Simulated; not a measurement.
# Lu2Cs2O2, BLYP with spin-orbit coupling: a self-consistent calculation at fixed positions

Program: an electronic-structure code (development build), plane waves with its own PAW datasets. The cell is a known structure type with other elements put in, at an estimated volume. It was generated, and needn't be a real material.

## Input

Lengths are in Å, energies in eV and positions fractional. Keys for the starting density, mixing and convergence are left out.

```yaml
crystal:
  lattice:
    - [3.907468, 0.0, 0.0]
    - [0.0, 3.907468, 0.0]
    - [0.0, 0.0, 9.305618]
  atoms:
    - { symbol: Lu, position: [0.75, 0.75, 0.38386] }
    - { symbol: Lu, position: [0.25, 0.25, 0.61614] }
    - { symbol: Cs, position: [0.25, 0.25, 0.17918] }
    - { symbol: Cs, position: [0.75, 0.75, 0.82082] }
    - { symbol: O, position: [0.75, 0.25, 0.5] }
    - { symbol: O, position: [0.25, 0.75, 0.5] }
kpoints:
  mp_grid: { grid: [5, 5, 2], shift: [0.5, 0.5, 0.0] }
magnetization:
  noncollinear: true
  spin_orbit: true
scf:
  occupations: { method: fermi_dirac }
hamiltonian:
  pseudopotentials: { kind: paw_fr }
  xc: blyp
basis:
  ecutwfc: 420
```

## Result

- Free energy: -42074.4428 eV per cell, -7012.4071 eV per atom (its zero depends on the PAW datasets)
- Energy extrapolated to zero smearing: -42074.3792 eV per cell
- Valence electrons: 80
- k-points at the start of the run: 12
- Spin: spinor wavefunctions, with every site's spin moment under 0.01 μB

Electrons near each atom are the smooth valence density's integral over a sphere (radii in Å: Lu 1.40, Cs 1.40, O 0.95). The spheres may overlap, only waves up to 11 Å⁻¹ are summed, and the values aren't ionic charges.

| Atom | Electrons |
|---|---|
| Lu 1 | 23.12 |
| Lu 2 | 23.12 |
| Cs 3 | 6.76 |
| Cs 4 | 6.76 |
| O 5 | 5.76 |
| O 6 | 5.76 |

Long-wave Fourier components of the smooth valence density, as its integral over the cell times exp(-iG·r), in electrons:

| h k l | d, Å | Re | Im |
|---|---|---|---|
| 0 0 1 | 9.306 | -40.2 | 0.00 |
| 0 0 2 | 4.653 | 8.34 | 0.00 |
| 0 1 1 | 3.603 | 18.1 | 0.00 |
| 0 1 -1 | 3.603 | -18.1 | 0.00 |
| 1 0 1 | 3.603 | 18.1 | 0.00 |
| 1 0 -1 | 3.603 | -18.1 | 0.00 |
| 0 0 3 | 3.102 | 4.39 | 0.00 |
| 0 1 2 | 2.992 | -38.5 | 0.00 |
| 0 1 -2 | 2.992 | 38.5 | 0.00 |
| 1 0 2 | 2.992 | -38.5 | 0.00 |
| 1 0 -2 | 2.992 | 38.5 | 0.00 |
| 1 1 0 | 2.763 | -29.2 | 0.00 |
| 1 -1 0 | 2.763 | 29.2 | 0.00 |
| 1 1 1 | 2.649 | 13.5 | 0.00 |

This state isn't known to be the ground state.
